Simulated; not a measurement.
# FeSc3C4, PBE: a self-consistent calculation at fixed positions

Program: an electronic-structure code (development build), plane waves with its own PAW datasets. The cell is strained, with displaced atoms. It was generated, and needn't be a real material.

## Input

Lengths are in Å, energies in eV and positions fractional. Keys for the starting density, mixing and convergence are left out.

```yaml
crystal:
  lattice:
    - [0.031467, 4.331103, -0.064196]
    - [3.295894, 0.024193, -0.019901]
    - [1.699407, 2.266254, -6.018412]
  atoms:
    - { symbol: Fe, position: [0.008762, 0.501168, 0.990353] }
    - { symbol: Sc, position: [0.504992, 0.01852, 0.005117] }
    - { symbol: Sc, position: [0.813918, 0.811011, 0.376428] }
    - { symbol: Sc, position: [0.180515, 0.212565, 0.619911] }
    - { symbol: C, position: [0.453932, 0.63301, 0.758291] }
    - { symbol: C, position: [0.787906, 0.631439, 0.757112] }
    - { symbol: C, position: [0.552617, 0.403646, 0.25077] }
    - { symbol: C, position: [0.210043, 0.362324, 0.245178] }
kpoints:
  mp_grid: { grid: [5, 6, 3], shift: [0.0, 0.5, 0.0] }
magnetization:
  spin_polarized: false
scf:
  occupations: { method: fermi_dirac }
  lower_state_search: "off"
hamiltonian:
  pseudopotentials: { kind: paw }
  xc: pbe
basis:
  ecutwfc: 420
```

## Result

- Free energy: -11894.8993 eV per cell, -1486.8624 eV per atom (its zero depends on the PAW datasets)
- Energy extrapolated to zero smearing: -11894.8378 eV per cell
- Valence electrons: 65
- k-points at the start of the run: 45
- Spin: not polarised

Electrons near each atom are the smooth valence density's integral over a sphere (radii in Å: Fe 1.40, Sc 1.40, C 1.06). The spheres may overlap, only waves up to 11 Å⁻¹ are summed, and the values aren't ionic charges.

| Atom | Electrons |
|---|---|
| Fe 1 | 16.47 |
| Sc 2 | 10.21 |
| Sc 3 | 9.99 |
| Sc 4 | 9.98 |
| C 5 | 4.18 |
| C 6 | 4.20 |
| C 7 | 4.09 |
| C 8 | 4.09 |

Long-wave Fourier components of the smooth valence density, as its integral over the cell times exp(-iG·r), in electrons:

| h k l | d, Å | Re | Im |
|---|---|---|---|
| 0 0 1 | 5.974 | 10.9 | 0.40 |
| 1 0 1 | 4.109 | 6.66 | 0.66 |
| 1 0 0 | 4.032 | 7.52 | -0.24 |
| 0 1 1 | 3.186 | -6.57 | -1.58 |
| 0 1 0 | 3.167 | -8.19 | -0.63 |
| 0 0 2 | 2.987 | 8.85 | 1.36 |
| 1 0 2 | 2.975 | -3.31 | 0.57 |
| 1 0 -1 | 2.889 | -3.58 | -1.34 |
| 1 1 1 | 2.640 | -1.40 | 0.28 |
| 1 -1 0 | 2.604 | -0.58 | 1.20 |
| 0 1 2 | 2.554 | -9.83 | -2.15 |
| 0 1 -1 | 2.525 | -8.91 | 0.92 |
| 1 1 2 | 2.440 | -22.2 | 1.49 |
| 1 -1 1 | 2.395 | -23.0 | -1.52 |

This state isn't known to be the ground state.
